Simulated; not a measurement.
# Mg3Sb2, a composed functional: a self-consistent calculation at fixed positions

Program: an electronic-structure code (development build), plane waves with its own PAW datasets. The cell is strained, with displaced atoms. It was generated, and needn't be a real material.

## Input

Lengths are in Å, energies in eV and positions fractional. Keys for the starting density, mixing and convergence are left out.

```yaml
crystal:
  lattice:
    - [4.43308, -0.029144, 0.039943]
    - [-2.241779, 3.984124, -0.007466]
    - [0.063149, 0.02283, 6.966577]
  atoms:
    - { symbol: Mg, position: [0.314598, 0.680086, 0.610889] }
    - { symbol: Mg, position: [0.619813, 0.363707, 0.367072] }
    - { symbol: Sb, position: [0.290307, 0.665311, 0.237385] }
    - { symbol: Sb, position: [0.715508, 0.42468, 0.786137] }
    - { symbol: Mg, position: [0.917298, 0.972255, 0.980785] }
kpoints:
  mp_grid: { grid: [5, 5, 3], shift: [0.0, 0.5, 0.5] }
magnetization:
  spin_polarized: false
scf:
  occupations: { method: methfessel_paxton, width: 0.0129 }
  lower_state_search: "off"
hamiltonian:
  pseudopotentials: { kind: paw }
  xc: { exchange: { b88: 0.59, rpw86: 0.41 }, correlation: lyp }
basis:
  ecutwfc: 420
```

## Result

- Free energy: -18817.8823 eV per cell, -3763.5765 eV per atom (its zero depends on the PAW datasets)
- Energy extrapolated to zero smearing: -18817.8823 eV per cell
- Valence electrons: 60
- k-points at the start of the run: 38
- Spin: not polarised

Electrons near each atom are the smooth valence density's integral over a sphere (radii in Å: Mg 1.40, Sb 1.40). The spheres may overlap, only waves up to 11 Å⁻¹ are summed, and the values aren't ionic charges.

| Atom | Electrons |
|---|---|
| Mg 1 | 9.11 |
| Mg 2 | 9.05 |
| Sb 3 | 13.42 |
| Sb 4 | 13.41 |
| Mg 5 | 8.87 |

Long-wave Fourier components of the smooth valence density, as its integral over the cell times exp(-iG·r), in electrons:

| h k l | d, Å | Re | Im |
|---|---|---|---|
| 0 0 1 | 6.966 | -0.01 | -0.11 |
| 0 1 0 | 3.969 | -16.2 | 7.06 |
| 1 -1 0 | 3.892 | -8.59 | -2.15 |
| 1 0 0 | 3.849 | -7.08 | 2.15 |
| 0 0 2 | 3.483 | -11.1 | 4.78 |
| 0 1 1 | 3.458 | 15.1 | -1.60 |
| 0 1 -1 | 3.439 | 6.40 | 0.69 |
| 1 -1 1 | 3.416 | 16.8 | 4.05 |
| 1 0 1 | 3.396 | 0.39 | 10.4 |
| 1 -1 -1 | 3.379 | 2.94 | -0.79 |
| 1 0 -1 | 3.342 | 22.6 | 3.56 |
| 0 1 2 | 2.627 | 29.8 | -3.16 |
| 1 -1 2 | 2.612 | 27.7 | 10.7 |
| 0 1 -2 | 2.609 | 3.23 | 1.65 |

This state isn't known to be the ground state.
